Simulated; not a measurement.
# Mn2F4, r2SCAN0: a self-consistent calculation at fixed positions

Program: an electronic-structure code (development build), plane waves with its own PAW datasets. The cell is a known structure type with other elements put in, at an estimated volume. It was generated, and needn't be a real material.

## Input

Lengths are in Å, energies in eV and positions fractional. Keys for the starting density, mixing and convergence are left out.

```yaml
crystal:
  lattice:
    - [4.886998, 0.0, 0.0]
    - [0.0, 4.886998, 0.0]
    - [0.0, 0.0, 3.311813]
  atoms:
    - { symbol: Mn, position: [0.0, 0.0, 0.0], spin: 4.5 }
    - { symbol: Mn, position: [0.5, 0.5, 0.5], spin: -4.5 }
    - { symbol: F, position: [0.30346, 0.30346, 0.0] }
    - { symbol: F, position: [0.19654, 0.80346, 0.5] }
    - { symbol: F, position: [0.69654, 0.69654, 0.0] }
    - { symbol: F, position: [0.80346, 0.19654, 0.5] }
kpoints:
  mp_grid: { grid: [2, 2, 3], shift: [0, 0, 0] }
magnetization:
  spin_polarized: true
scf:
  occupations: { method: fermi_dirac }
hamiltonian:
  pseudopotentials: { kind: paw }
  xc: r2scan0
basis:
  ecutwfc: 500
```

## Result

The hybrid ran on the mesh above. Its free energy and density were then corrected to a 4×4×5 mesh, by adding the change that an r2SCAN run showed between the two meshes.

- Free energy: -11049.9186 eV per cell, -1841.6531 eV per atom (its zero depends on the PAW datasets)
- Valence electrons: 58
- k-points at the start of the run: 6
- Spin: collinear
- Total spin moment of the cell: about 0.0 μB

Electrons near each atom are the smooth valence density's integral over a sphere (radii in Å: Mn 1.40, F 0.96). The spheres may overlap, only waves up to 11 Å⁻¹ are summed, and the values aren't ionic charges. The spin moments are the program's own, from other spheres that don't overlap.

| Atom | Electrons | Spin moment, μB |
|---|---|---|
| Mn 1 | 14.01 | 4.29 |
| Mn 2 | 14.01 | -4.29 |
| F 3 | 6.79 | -0.02 |
| F 4 | 6.79 | 0.02 |
| F 5 | 6.79 | -0.02 |
| F 6 | 6.79 | 0.02 |

Long-wave Fourier components of the smooth valence density, as its integral over the cell times exp(-iG·r), in electrons:

| h k l | d, Å | Re | Im |
|---|---|---|---|
| 1 1 0 | 3.456 | 24.6 | 0.00 |
| 1 -1 0 | 3.456 | 24.6 | 0.00 |
| 0 1 1 | 2.742 | 12.6 | 0.00 |
| 0 1 -1 | 2.742 | 12.6 | 0.00 |
| 1 0 1 | 2.742 | 12.6 | 0.00 |
| 1 0 -1 | 2.742 | 12.6 | 0.00 |
| 0 2 0 | 2.443 | 3.04 | 0.00 |
| 2 0 0 | 2.443 | 3.04 | 0.00 |
| 1 1 1 | 2.391 | -17.1 | 0.00 |
| 1 1 -1 | 2.391 | -17.1 | 0.00 |
| 1 -1 1 | 2.391 | 17.1 | 0.00 |
| 1 -1 -1 | 2.391 | 17.1 | 0.00 |
| 1 2 0 | 2.186 | 10.4 | 0.00 |
| 1 -2 0 | 2.186 | -10.4 | 0.00 |

This state isn't known to be the ground state.
